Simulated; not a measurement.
# NiO2H2, r2SCAN50: a self-consistent calculation at fixed positions

Program: an electronic-structure code (development build), plane waves with its own PAW datasets. The cell is strained, with displaced atoms. It was generated, and needn't be a real material.

## Input

Lengths are in Å, energies in eV and positions fractional. Keys for the starting density, mixing and convergence are left out.

```yaml
crystal:
  lattice:
    - [3.131927, -0.014125, 0.002355]
    - [-1.578196, 2.749304, 0.014565]
    - [0.003468, 0.026776, 4.596946]
  atoms:
    - { symbol: Ni, position: [0.004284, 0.020304, 0.003575], spin: 2.0 }
    - { symbol: O, position: [0.352891, 0.687877, 0.209755] }
    - { symbol: O, position: [0.664978, 0.337896, 0.790873] }
    - { symbol: H, position: [0.302297, 0.636712, 0.463591] }
    - { symbol: H, position: [0.656705, 0.324899, 0.543103] }
kpoints:
  mp_grid: { grid: [4, 4, 2], shift: [0, 0, 0] }
magnetization:
  spin_polarized: true
scf:
  occupations: { method: fermi_dirac }
hamiltonian:
  pseudopotentials: { kind: paw }
  xc: r2scan50
basis:
  ecutwfc: 500
```

## Result

The hybrid ran on the mesh above. Its free energy and density were then corrected to a 7×7×4 mesh, by adding the change that an r2SCAN run showed between the two meshes.

- Free energy: -7008.9382 eV per cell, -1401.7876 eV per atom (its zero depends on the PAW datasets)
- Valence electrons: 32
- k-points at the start of the run: 20
- Spin: collinear
- Total spin moment of the cell: about 2.0 μB

Electrons near each atom are the smooth valence density's integral over a sphere (radii in Å: Ni 1.38, O 0.95, H 0.66). The spheres may overlap, only waves up to 11 Å⁻¹ are summed, and the values aren't ionic charges. The spin moments are the program's own, from other spheres that don't overlap.

| Atom | Electrons | Spin moment, μB |
|---|---|---|
| Ni 1 | 17.65 | 1.80 |
| O 2 | 5.80 | 0.06 |
| O 3 | 5.81 | 0.06 |
| H 4 | 0.66 | 0.00 |
| H 5 | 0.71 | 0.00 |

Long-wave Fourier components of the smooth valence density, as the integral over the cell of the density times exp(-iG·r), in electrons:

| h k l | d, Å | Re | Im |
|---|---|---|---|
| 0 0 1 | 4.597 | 16.9 | -0.32 |
| 0 1 0 | 2.742 | 8.46 | -1.39 |
| 1 -1 0 | 2.730 | 8.24 | 1.18 |
| 1 0 0 | 2.709 | 7.75 | -0.12 |
| 0 1 1 | 2.367 | 17.9 | -2.19 |
| 1 -1 -1 | 2.352 | 4.75 | 1.28 |
| 0 1 -1 | 2.343 | 4.76 | -0.65 |
| 1 -1 1 | 2.343 | 17.6 | 1.04 |
| 1 0 1 | 2.341 | 4.98 | -0.18 |
| 1 0 -1 | 2.327 | 17.1 | -0.25 |
| 0 0 2 | 2.298 | 5.80 | -0.52 |
| 0 1 2 | 1.772 | 13.0 | -2.01 |
| 1 -1 -2 | 1.762 | 9.39 | 1.38 |
| 1 0 2 | 1.759 | 9.89 | -0.70 |

This state isn't known to be the ground state. The atoms' spin moments are those before the correction to the finer mesh.
